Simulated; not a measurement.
# O2AgW, CAM-B3LYP: a self-consistent calculation at fixed positions

Program: an electronic-structure code (development build), plane waves with its own PAW datasets. The cell is a known structure type with other elements put in, at an estimated volume. It was generated, and needn't be a real material.

## Input

Lengths are in Å, energies in eV and positions fractional. Keys for the starting density, mixing and convergence are left out.

```yaml
crystal:
  lattice:
    - [1.525354, 2.64199, 0.0]
    - [-1.525354, 2.64199, 0.0]
    - [0.0, -1.761323, 6.299547]
  atoms:
    - { symbol: O, position: [0.125, 0.125, 0.375] }
    - { symbol: O, position: [0.875, 0.875, 0.625] }
    - { symbol: Ag, position: [0.0, 0.0, 0.0] }
    - { symbol: W, position: [0.5, 0.5, 0.5], spin: 1.0 }
kpoints:
  mp_grid: { grid: [7, 7, 3], shift: [0, 0, 0] }
magnetization:
  spin_polarized: true
scf:
  occupations: { method: gaussian, width: 0.0863 }
hamiltonian:
  pseudopotentials: { kind: paw }
  xc: cam_b3lyp
basis:
  ecutwfc: 420
```

## Result

- Free energy: -19156.5313 eV per cell, -4789.1328 eV per atom (its zero depends on the PAW datasets)
- Energy extrapolated to zero smearing: -19156.5310 eV per cell
- Valence electrons: 45
- k-points at the start of the run: 44
- Spin: collinear
- Total spin moment of the cell: about 1.9 μB

Electrons near each atom are the smooth valence density's integral over a sphere (radii in Å: O 0.95, Ag 1.40, W 1.40). The spheres may overlap, only waves up to 11 Å⁻¹ are summed, and the values aren't ionic charges. The spin moments are the program's own, from other spheres that don't overlap.

| Atom | Electrons | Spin moment, μB |
|---|---|---|
| O 1 | 6.06 | 0.10 |
| O 2 | 6.06 | 0.10 |
| Ag 3 | 18.04 | 0.01 |
| W 4 | 13.70 | 0.85 |

Long-wave Fourier components of the smooth valence density, as its integral over the cell times exp(-iG·r), in electrons:

| h k l | d, Å | Re | Im |
|---|---|---|---|
| 0 0 1 | 6.300 | -2.43 | 0.00 |
| 0 0 2 | 3.150 | 20.8 | 0.00 |
| 1 1 -1 | 2.616 | 10.9 | 0.00 |
| 0 1 0 | 2.616 | 11.0 | 0.00 |
| 1 0 0 | 2.616 | 11.0 | 0.00 |
| 1 1 0 | 2.544 | 17.1 | 0.00 |
| 0 1 -1 | 2.544 | 17.0 | 0.00 |
| 1 0 -1 | 2.544 | 17.0 | 0.00 |
| 1 1 -2 | 2.306 | 7.86 | 0.00 |
| 0 1 1 | 2.306 | 7.80 | 0.00 |
| 1 0 1 | 2.306 | 7.80 | 0.00 |
| 0 1 -2 | 2.165 | -0.13 | 0.00 |
| 1 1 1 | 2.165 | -0.18 | 0.00 |
| 1 0 -2 | 2.165 | -0.13 | 0.00 |

A later search on this cell and these settings reached a lower state, so the state above isn't the ground state.
